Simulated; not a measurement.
# V2P2, PBE0: a self-consistent calculation at fixed positions

Program: an electronic-structure code (development build), plane waves with its own PAW datasets. The cell matches entry 9008921 of the Crystallography Open Database, at 0.965 times its volume per atom.

## Input

Lengths are in Å, energies in eV and positions fractional. Keys for the starting density, mixing and convergence are left out.

```yaml
crystal:
  lattice:
    - [3.14240211, 0.0, 0.0]
    - [-1.57120106, 2.72139929, 0.0]
    - [0.0, 0.0, 6.14645948]
  atoms:
    - { symbol: V, position: [0.0, 0.0, 0.0], spin: 2.0 }
    - { symbol: V, position: [0.0, 0.0, 0.5], spin: -2.0 }
    - { symbol: P, position: [0.33333, 0.66667, 0.25] }
    - { symbol: P, position: [0.66666, 0.33333, 0.75] }
kpoints:
  mp_grid: { grid: [7, 7, 3], shift: [0, 0, 0] }
magnetization:
  spin_polarized: true
scf:
  occupations: { method: fermi_dirac }
hamiltonian:
  pseudopotentials: { kind: paw }
  xc: pbe0
basis:
  ecutwfc: 420
```

## Result

- Free energy: -7338.5971 eV per cell, -1834.6493 eV per atom (its zero depends on the PAW datasets)
- Energy extrapolated to zero smearing: -7338.5938 eV per cell
- Valence electrons: 36
- k-points at the start of the run: 20
- Spin: collinear
- Total spin moment of the cell: about 0.0 μB

Electrons near each atom are the smooth valence density's integral over a sphere (radii in Å: V 1.40, P 1.39). The spheres may overlap, only waves up to 11 Å⁻¹ are summed, and the values aren't ionic charges. The spin moments are the program's own, from other spheres that don't overlap.

| Atom | Electrons | Spin moment, μB |
|---|---|---|
| V 1 | 12.68 | 0.72 |
| V 2 | 12.68 | -0.73 |
| P 3 | 5.10 | 0.00 |
| P 4 | 5.10 | 0.00 |

Long-wave Fourier components of the smooth valence density, as its integral over the cell times exp(-iG·r), in electrons:

| h k l | d, Å | Re | Im |
|---|---|---|---|
| 0 0 2 | 3.073 | 13.2 | 0.00 |
| 1 -1 0 | 2.721 | 14.0 | 0.00 |
| 0 1 0 | 2.721 | 14.0 | 0.00 |
| 1 0 0 | 2.721 | 14.0 | 0.00 |
| 1 0 1 | 2.488 | -1.81 | 0.00 |
| 1 0 -1 | 2.488 | 1.81 | 0.00 |
| 1 -1 1 | 2.488 | 1.81 | 0.00 |
| 1 -1 -1 | 2.488 | -1.81 | 0.00 |
| 0 1 1 | 2.488 | 1.81 | 0.00 |
| 0 1 -1 | 2.488 | -1.81 | 0.00 |
| 0 1 2 | 2.037 | 11.9 | 0.00 |
| 0 1 -2 | 2.037 | 11.9 | 0.00 |
| 1 0 2 | 2.037 | 11.9 | 0.00 |
| 1 0 -2 | 2.037 | 11.9 | 0.00 |

This state isn't known to be the ground state.
